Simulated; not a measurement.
# Br2K2F8, PBE: a self-consistent calculation at fixed positions

Program: an electronic-structure code (development build), plane waves with its own PAW datasets. The cell is strained, with displaced atoms. It was generated, and needn't be a real material.

## Input

Lengths are in Å, energies in eV and positions fractional. Keys for the starting density, mixing and convergence are left out.

```yaml
crystal:
  lattice:
    - [0.037096, 6.027557, -0.020612]
    - [5.917787, 0.037096, -0.084383]
    - [3.053878, 3.050997, -5.492021]
  atoms:
    - { symbol: Br, position: [0.518472, 0.010258, 0.965469] }
    - { symbol: Br, position: [0.000868, 0.499836, 0.008244] }
    - { symbol: K, position: [0.771669, 0.742269, 0.508049] }
    - { symbol: K, position: [0.246871, 0.233145, 0.495378] }
    - { symbol: F, position: [0.529533, 0.003659, 0.22192] }
    - { symbol: F, position: [0.056007, 0.242243, 0.246891] }
    - { symbol: F, position: [0.208689, 0.714047, 0.232581] }
    - { symbol: F, position: [0.762469, 0.555508, 0.212171] }
    - { symbol: F, position: [0.941354, 0.781582, 0.752952] }
    - { symbol: F, position: [0.439757, 0.966393, 0.777051] }
    - { symbol: F, position: [0.291898, 0.497842, 0.707386] }
    - { symbol: F, position: [0.793132, 0.280567, 0.748313] }
kpoints:
  mp_grid: { grid: [4, 4, 4], shift: [0.0, 0.5, 0.0] }
magnetization:
  spin_polarized: false
scf:
  occupations: { method: fermi_dirac }
  lower_state_search: "off"
hamiltonian:
  pseudopotentials: { kind: paw }
  xc: pbe
basis:
  ecutwfc: 420
```

## Result

- Free energy: -15104.5173 eV per cell, -1258.7098 eV per atom (its zero depends on the PAW datasets)
- Energy extrapolated to zero smearing: -15104.5173 eV per cell
- Valence electrons: 88
- k-points at the start of the run: 32
- Spin: not polarised

Electrons near each atom are the smooth valence density's integral over a sphere (radii in Å: Br 1.40, K 1.40, F 0.96). The spheres may overlap, only waves up to 11 Å⁻¹ are summed, and the values aren't ionic charges.

| Atom | Electrons |
|---|---|
| Br 1 | 7.48 |
| Br 2 | 7.10 |
| K 3 | 7.88 |
| K 4 | 7.88 |
| F 5 | 6.74 |
| F 6 | 6.71 |
| F 7 | 6.67 |
| F 8 | 6.80 |
| F 9 | 6.68 |
| F 10 | 6.81 |
| F 11 | 6.66 |
| F 12 | 6.74 |

Long-wave Fourier components of the smooth valence density, as its integral over the cell times exp(-iG·r), in electrons:

| h k l | d, Å | Re | Im |
|---|---|---|---|
| 0 0 1 | 5.438 | -1.65 | 1.05 |
| 1 0 1 | 5.287 | -4.09 | -0.08 |
| 0 1 1 | 5.259 | 2.01 | 2.92 |
| 1 0 0 | 5.257 | 3.10 | -0.70 |
| 0 1 0 | 5.136 | -0.48 | 3.03 |
| 1 1 1 | 4.248 | -10.9 | 2.99 |
| 1 -1 0 | 4.196 | -10.9 | -0.67 |
| 1 1 2 | 3.389 | -11.9 | 0.41 |
| 1 -1 -1 | 3.347 | -20.2 | -1.74 |
| 1 1 0 | 3.308 | -20.7 | -0.81 |
| 1 -1 1 | 3.297 | -18.6 | -0.48 |
| 0 1 2 | 3.131 | 1.99 | 4.39 |
| 1 0 2 | 3.116 | -1.09 | -0.34 |
| 1 0 -1 | 3.098 | -0.24 | 4.43 |

This state isn't known to be the ground state.
